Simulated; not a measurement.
# ZnN2Br2, a composed functional: a self-consistent calculation at fixed positions

Program: an electronic-structure code (development build), plane waves with its own PAW datasets. The cell is a known structure type with other elements put in, at an estimated volume. It was generated, and needn't be a real material.

## Input

Lengths are in Å, energies in eV and positions fractional. Keys for the starting density, mixing and convergence are left out.

```yaml
crystal:
  lattice:
    - [4.15865, 4.15865, 0.0]
    - [4.15865, -4.15865, 0.0]
    - [0.0, 0.0, -4.017596]
  atoms:
    - { symbol: Zn, position: [0.0, 0.0, 0.0] }
    - { symbol: "N", position: [0.25, 0.75, 0.0] }
    - { symbol: "N", position: [0.75, 0.25, 0.0] }
    - { symbol: Br, position: [0.233, 0.233, 0.5] }
    - { symbol: Br, position: [0.767, 0.767, 0.5] }
kpoints:
  mp_grid: { grid: [3, 3, 5], shift: [0.0, 0.0, 0.5] }
magnetization:
  spin_polarized: false
scf:
  occupations: { method: fermi_dirac }
  lower_state_search: "off"
hamiltonian:
  pseudopotentials: { kind: paw }
  xc:
    exchange: { pbe: { weight: 1.0, kappa: 0.461, mu: 0.2198 } }
    correlation: pbesol
basis:
  ecutwfc: 420
```

## Result

- Free energy: -9635.8429 eV per cell, -1927.1686 eV per atom (its zero depends on the PAW datasets)
- Energy extrapolated to zero smearing: -9635.6062 eV per cell
- Valence electrons: 36
- k-points at the start of the run: 12
- Spin: not polarised

Electrons near each atom are the smooth valence density's integral over a sphere (radii in Å: Zn 1.40, N 1.02, Br 1.40). The spheres may overlap, only waves up to 11 Å⁻¹ are summed, and the values aren't ionic charges.

| Atom | Electrons |
|---|---|
| Zn 1 | 11.19 |
| N 2 | 4.13 |
| N 3 | 4.13 |
| Br 4 | 5.80 |
| Br 5 | 5.80 |

Long-wave Fourier components of the smooth valence density, as its integral over the cell times exp(-iG·r), in electrons:

| h k l | d, Å | Re | Im |
|---|---|---|---|
| 0 1 0 | 5.881 | 11.7 | 0.00 |
| 1 0 0 | 5.881 | 11.7 | 0.00 |
| 1 1 0 | 4.159 | 9.09 | 0.00 |
| 1 -1 0 | 4.159 | 10.4 | 0.00 |
| 0 0 1 | 4.018 | 8.89 | 0.00 |
| 0 1 1 | 3.317 | 8.02 | 0.00 |
| 0 1 -1 | 3.317 | 8.02 | 0.00 |
| 1 0 1 | 3.317 | 8.02 | 0.00 |
| 1 0 -1 | 3.317 | 8.02 | 0.00 |
| 0 2 0 | 2.941 | -3.08 | 0.00 |
| 2 0 0 | 2.941 | -3.08 | 0.00 |
| 1 1 1 | 2.889 | 19.4 | 0.00 |
| 1 1 -1 | 2.889 | 19.4 | 0.00 |
| 1 -1 1 | 2.889 | -3.04 | 0.00 |

This state isn't known to be the ground state.
